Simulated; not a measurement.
# Si3Li3Ga3, r2SCAN: a self-consistent calculation at fixed positions

Program: an electronic-structure code (development build), plane waves with its own PAW datasets. The cell is a slab in vacuum. It was generated, and needn't be a real material.

## Input

Lengths are in Å, energies in eV and positions fractional. Keys for the starting density, mixing and convergence are left out.

```yaml
crystal:
  lattice:
    - [4.311079, 0.0, 0.0]
    - [-2.162787, 3.727633, 0.0]
    - [0.0, 0.0, 20.266826]
  atoms:
    - { symbol: Si, position: [0.237201, 0.753446, 0.141976] }
    - { symbol: Si, position: [0.929827, 0.085413, 0.3095] }
    - { symbol: Si, position: [0.567497, 0.395261, 0.47132] }
    - { symbol: Li, position: [0.900917, 0.059271, 0.043495] }
    - { symbol: Li, position: [0.55521, 0.4302, 0.213379] }
    - { symbol: Li, position: [0.249549, 0.794825, 0.384212] }
    - { symbol: Ga, position: [0.554877, 0.376995, 0.080498] }
    - { symbol: Ga, position: [0.213784, 0.704675, 0.257325] }
    - { symbol: Ga, position: [0.884708, 0.034965, 0.426815] }
kpoints:
  mp_grid: { grid: [5, 5, 1], shift: [0.0, 0.0, 0.0] }
magnetization:
  spin_polarized: false
scf:
  occupations: { method: cold, width: 0.0772 }
  lower_state_search: "off"
hamiltonian:
  pseudopotentials: { kind: paw }
  xc: r2scan
basis:
  ecutwfc: 500
```

## Result

- Free energy: -13901.8587 eV per cell, -1544.6510 eV per atom (its zero depends on the PAW datasets)
- Energy extrapolated to zero smearing: -13901.8577 eV per cell
- Valence electrons: 60
- k-points at the start of the run: 13
- Spin: not polarised

Electrons near each atom are the smooth valence density's integral over a sphere (radii in Å: Si 1.40, Li 1.40, Ga 1.40). The spheres may overlap, only waves up to 11 Å⁻¹ are summed, and the values aren't ionic charges.

| Atom | Electrons |
|---|---|
| Si 1 | 3.13 |
| Si 2 | 3.14 |
| Si 3 | 2.94 |
| Li 4 | 2.54 |
| Li 5 | 2.75 |
| Li 6 | 2.81 |
| Ga 7 | 11.92 |
| Ga 8 | 12.18 |
| Ga 9 | 12.14 |

Long-wave Fourier components of the smooth valence density, as its integral over the cell times exp(-iG·r), in electrons:

| h k l | d, Å | Re | Im |
|---|---|---|---|
| 0 0 1 | 20.267 | -2.39 | -37.8 |
| 0 0 2 | 10.133 | 1.92 | 0.70 |
| 0 0 3 | 6.756 | -1.08 | -15.5 |
| 0 0 4 | 5.067 | 3.02 | -0.83 |
| 0 0 5 | 4.053 | -3.24 | -24.9 |
| 1 -1 0 | 3.735 | 0.88 | -1.00 |
| 1 0 0 | 3.729 | 0.10 | -0.24 |
| 0 1 0 | 3.728 | 0.50 | 0.64 |
| 1 -1 1 | 3.673 | -0.91 | -7.62 |
| 1 -1 -1 | 3.673 | 0.32 | -17.9 |
| 1 0 1 | 3.667 | -19.1 | -2.58 |
| 1 0 -1 | 3.667 | -7.02 | -0.90 |
| 0 1 1 | 3.666 | -7.47 | -2.93 |
| 0 1 -1 | 3.666 | -19.2 | -6.34 |

This state isn't known to be the ground state.
